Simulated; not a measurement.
# F12Ta2Ag, a composed functional: a self-consistent calculation at fixed positions

Program: an electronic-structure code (development build), plane waves with its own PAW datasets. The cell is a slab in vacuum. It was generated, and needn't be a real material.

## Input

Lengths are in Å, energies in eV and positions fractional. Keys for the starting density, mixing and convergence are left out.

```yaml
crystal:
  lattice:
    - [5.229502, 0.0, 0.0]
    - [-2.53305, 4.960538, 0.0]
    - [0.0, 0.0, 18.719213]
  atoms:
    - { symbol: F, position: [0.374326, 0.714819, 0.447964] }
    - { symbol: F, position: [0.883046, 0.086183, 0.330906] }
    - { symbol: F, position: [0.626861, 0.713425, 0.021136] }
    - { symbol: F, position: [0.448615, 0.557832, 0.294896] }
    - { symbol: F, position: [0.297264, 0.365926, 0.125003] }
    - { symbol: F, position: [0.764695, 0.900715, 0.18211] }
    - { symbol: F, position: [0.229522, 0.825461, 0.101029] }
    - { symbol: F, position: [0.854306, 0.465396, 0.21597] }
    - { symbol: F, position: [0.339949, 0.173265, 0.421685] }
    - { symbol: F, position: [0.92473, 0.574746, 0.345519] }
    - { symbol: Ta, position: [0.234971, 0.529931, 0.053034] }
    - { symbol: Ta, position: [0.856433, 0.732419, 0.27056] }
    - { symbol: F, position: [0.853806, 0.323383, 0.053644] }
    - { symbol: F, position: [0.314901, 0.979947, 0.248543] }
    - { symbol: Ag, position: [0.127908, 0.396433, 0.382827] }
kpoints:
  mp_grid: { grid: [4, 4, 1], shift: [0.5, 0.0, 0.0] }
magnetization:
  spin_polarized: false
scf:
  occupations: { method: fermi_dirac, width: 0.0293 }
  lower_state_search: "off"
hamiltonian:
  pseudopotentials: { kind: paw }
  xc: { exchange: { slater: 0.31, rpbe: 0.69 }, correlation: lyp }
basis:
  ecutwfc: 420
```

## Result

- Free energy: -36826.0626 eV per cell, -2455.0708 eV per atom (its zero depends on the PAW datasets)
- Energy extrapolated to zero smearing: -36826.0424 eV per cell
- Valence electrons: 129
- k-points at the start of the run: 8
- Spin: not polarised

Electrons near each atom are the smooth valence density's integral over a sphere (radii in Å: F 0.96, Ta 1.40, Ag 1.40). The spheres may overlap, only waves up to 11 Å⁻¹ are summed, and the values aren't ionic charges.

| Atom | Electrons |
|---|---|
| F 1 | 6.54 |
| F 2 | 6.73 |
| F 3 | 6.69 |
| F 4 | 6.72 |
| F 5 | 6.77 |
| F 6 | 6.65 |
| F 7 | 6.67 |
| F 8 | 6.75 |
| F 9 | 6.52 |
| F 10 | 6.89 |
| Ta 11 | 12.33 |
| Ta 12 | 11.88 |
| F 13 | 6.76 |
| F 14 | 6.60 |
| Ag 15 | 18.42 |

Long-wave Fourier components of the smooth valence density, as its integral over the cell times exp(-iG·r), in electrons:

| h k l | d, Å | Re | Im |
|---|---|---|---|
| 0 0 1 | 18.719 | 2.62 | -85.7 |
| 0 0 2 | 9.360 | -6.58 | 11.6 |
| 0 0 3 | 6.240 | 25.1 | -26.9 |
| 0 1 0 | 4.960 | -27.4 | 8.54 |
| 0 1 1 | 4.795 | 3.86 | 23.4 |
| 0 1 -1 | 4.795 | -8.17 | -4.93 |
| 0 0 4 | 4.680 | -5.76 | -15.4 |
| 1 0 0 | 4.657 | 13.6 | -15.1 |
| 1 -1 0 | 4.595 | 0.72 | 21.3 |
| 1 0 1 | 4.520 | -8.90 | -5.65 |
| 1 0 -1 | 4.520 | -0.43 | 22.9 |
| 1 -1 1 | 4.462 | 4.91 | -2.60 |
| 1 -1 -1 | 4.462 | -7.89 | 3.91 |
| 0 1 2 | 4.383 | -0.30 | -13.1 |

This state isn't known to be the ground state.
